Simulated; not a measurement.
# N4P3, PBE: a self-consistent calculation at fixed positions

Program: an electronic-structure code (development build), plane waves with its own PAW datasets. The cell is a crystal's, with a point defect. It was generated, and needn't be a real material.

## Input

Lengths are in Å, energies in eV and positions fractional. Keys for the starting density, mixing and convergence are left out.

```yaml
crystal:
  lattice:
    - [-0.032342, 2.528634, 0.083942]
    - [-0.11805, 0.141352, 4.375658]
    - [6.63296, 1.113985, -2.318523]
  atoms:
    - { symbol: "N", position: [0.104214, 0.981869, 0.780133] }
    - { symbol: "N", position: [0.832535, 0.170274, 0.206866] }
    - { symbol: "N", position: [0.504605, 0.518712, 0.018248] }
    - { symbol: P, position: [0.672332, 0.763511, 0.646348] }
    - { symbol: P, position: [0.26604, 0.112844, 0.352557] }
    - { symbol: P, position: [0.030495, 0.300303, 0.991706] }
    - { symbol: "N", position: [0.724451, 0.00266, 0.464428] }
kpoints:
  mp_grid: { grid: [7, 5, 3], shift: [0.0, 0.0, 0.0] }
magnetization:
  spin_polarized: false
scf:
  occupations: { method: fermi_dirac }
  lower_state_search: "off"
hamiltonian:
  pseudopotentials: { kind: paw }
  xc: pbe
basis:
  ecutwfc: 420
```

## Result

- Free energy: -3801.0473 eV per cell, -543.0068 eV per atom (its zero depends on the PAW datasets)
- Energy extrapolated to zero smearing: -3801.0249 eV per cell
- Valence electrons: 35
- k-points at the start of the run: 53
- Spin: not polarised

Electrons near each atom are the smooth valence density's integral over a sphere (radii in Å: N 1.02, P 1.39). The spheres may overlap, only waves up to 11 Å⁻¹ are summed, and the values aren't ionic charges.

| Atom | Electrons |
|---|---|
| N 1 | 5.59 |
| N 2 | 5.33 |
| N 3 | 5.47 |
| P 4 | 6.16 |
| P 5 | 7.39 |
| P 6 | 7.89 |
| N 7 | 5.38 |

Long-wave Fourier components of the smooth valence density, as its integral over the cell times exp(-iG·r), in electrons:

| h k l | d, Å | Re | Im |
|---|---|---|---|
| 0 0 1 | 6.582 | 1.30 | -1.31 |
| 0 1 -1 | 4.208 | -1.60 | -3.54 |
| 0 1 0 | 4.080 | 7.22 | -4.28 |
| 0 0 2 | 3.291 | 1.31 | 0.34 |
| 0 1 -2 | 3.178 | -7.56 | -3.15 |
| 0 1 1 | 3.017 | -12.2 | -1.66 |
| 1 0 0 | 2.489 | 0.75 | 3.47 |
| 1 0 1 | 2.469 | 3.00 | -1.46 |
| 0 1 -3 | 2.308 | -8.19 | 3.87 |
| 1 1 0 | 2.249 | 5.66 | -0.53 |
| 1 0 -1 | 2.209 | -3.84 | -3.10 |
| 0 1 2 | 2.204 | -4.09 | 3.60 |
| 0 0 3 | 2.194 | -0.95 | -2.63 |
| 0 2 -1 | 2.182 | 3.00 | -2.34 |

This state isn't known to be the ground state.
